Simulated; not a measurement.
# Se4Ag2Cr2, PBE: a self-consistent calculation at fixed positions

Program: an electronic-structure code (development build), plane waves with its own PAW datasets. The cell is a crystal's, with a point defect. It was generated, and needn't be a real material. It carries a charge of -1 e.

## Input

Lengths are in Å, energies in eV and positions fractional. Keys for the starting density, mixing and convergence are left out.

```yaml
crystal:
  lattice:
    - [5.390223, 3.288918, -0.136699]
    - [-1.784685, 3.268036, -0.021577]
    - [-1.900038, 0.975422, 7.460587]
  atoms:
    - { symbol: Se, position: [0.077973, 0.765754, 0.472278] }
    - { symbol: Ag, position: [0.593835, 0.251766, 0.46556] }
    - { symbol: Cr, position: [0.013005, 0.008674, 0.019399] }
    - { symbol: Cr, position: [0.493024, 0.496318, 0.013122] }
    - { symbol: Se, position: [0.137367, 0.598594, 0.837252] }
    - { symbol: Ag, position: [0.634637, 0.08413, 0.820712] }
    - { symbol: Se, position: [0.367473, 0.890814, 0.204477] }
    - { symbol: Se, position: [0.864316, 0.384069, 0.220456] }
kpoints:
  mp_grid: { grid: [3, 5, 3], shift: [0.5, 0.0, 0.0] }
magnetization:
  spin_polarized: false
scf:
  occupations: { method: fermi_dirac, width: 0.0469 }
  lower_state_search: "off"
hamiltonian:
  pseudopotentials: { kind: paw }
  xc: pbe
total_charge: -1
basis:
  ecutwfc: 420
```

## Result

- Free energy: -43799.0783 eV per cell, -5474.8848 eV per atom (its zero depends on the PAW datasets)
- Energy extrapolated to zero smearing: -43799.0300 eV per cell
- Valence electrons: 131
- k-points at the start of the run: 23
- Spin: not polarised

Electrons near each atom are the smooth valence density's integral over a sphere (radii in Å: Se 1.40, Ag 1.40, Cr 1.40). The spheres may overlap, only waves up to 11 Å⁻¹ are summed, and the values aren't ionic charges.

| Atom | Electrons |
|---|---|
| Se 1 | 14.83 |
| Ag 2 | 17.96 |
| Cr 3 | 13.37 |
| Cr 4 | 13.40 |
| Se 5 | 15.12 |
| Ag 6 | 18.16 |
| Se 7 | 15.14 |
| Se 8 | 15.06 |

Long-wave Fourier components of the smooth valence density, as the integral over the cell of the density times exp(-iG·r), in electrons:

| h k l | d, Å | Re | Im |
|---|---|---|---|
| 0 0 1 | 7.443 | 16.1 | -9.23 |
| 1 0 0 | 6.206 | -3.67 | 3.17 |
| 1 0 -1 | 5.253 | 1.25 | -3.31 |
| 1 0 1 | 4.394 | -0.79 | -6.52 |
| 0 0 2 | 3.722 | 9.05 | 16.9 |
| 0 1 0 | 3.617 | 3.77 | -3.52 |
| 0 1 1 | 3.600 | -1.09 | 4.43 |
| 1 0 -2 | 3.479 | 4.09 | -2.04 |
| 1 1 0 | 3.252 | 29.3 | 21.3 |
| 1 1 1 | 3.115 | -34.6 | -21.4 |
| 1 -1 -1 | 3.113 | 27.0 | 21.7 |
| 2 0 0 | 3.103 | 24.2 | -23.6 |
| 2 0 -1 | 3.066 | -31.9 | 18.2 |
| 1 -1 0 | 3.012 | -36.4 | -17.0 |

This state isn't known to be the ground state. Spin polarisation was switched off, and a magnetic state may lie much lower.
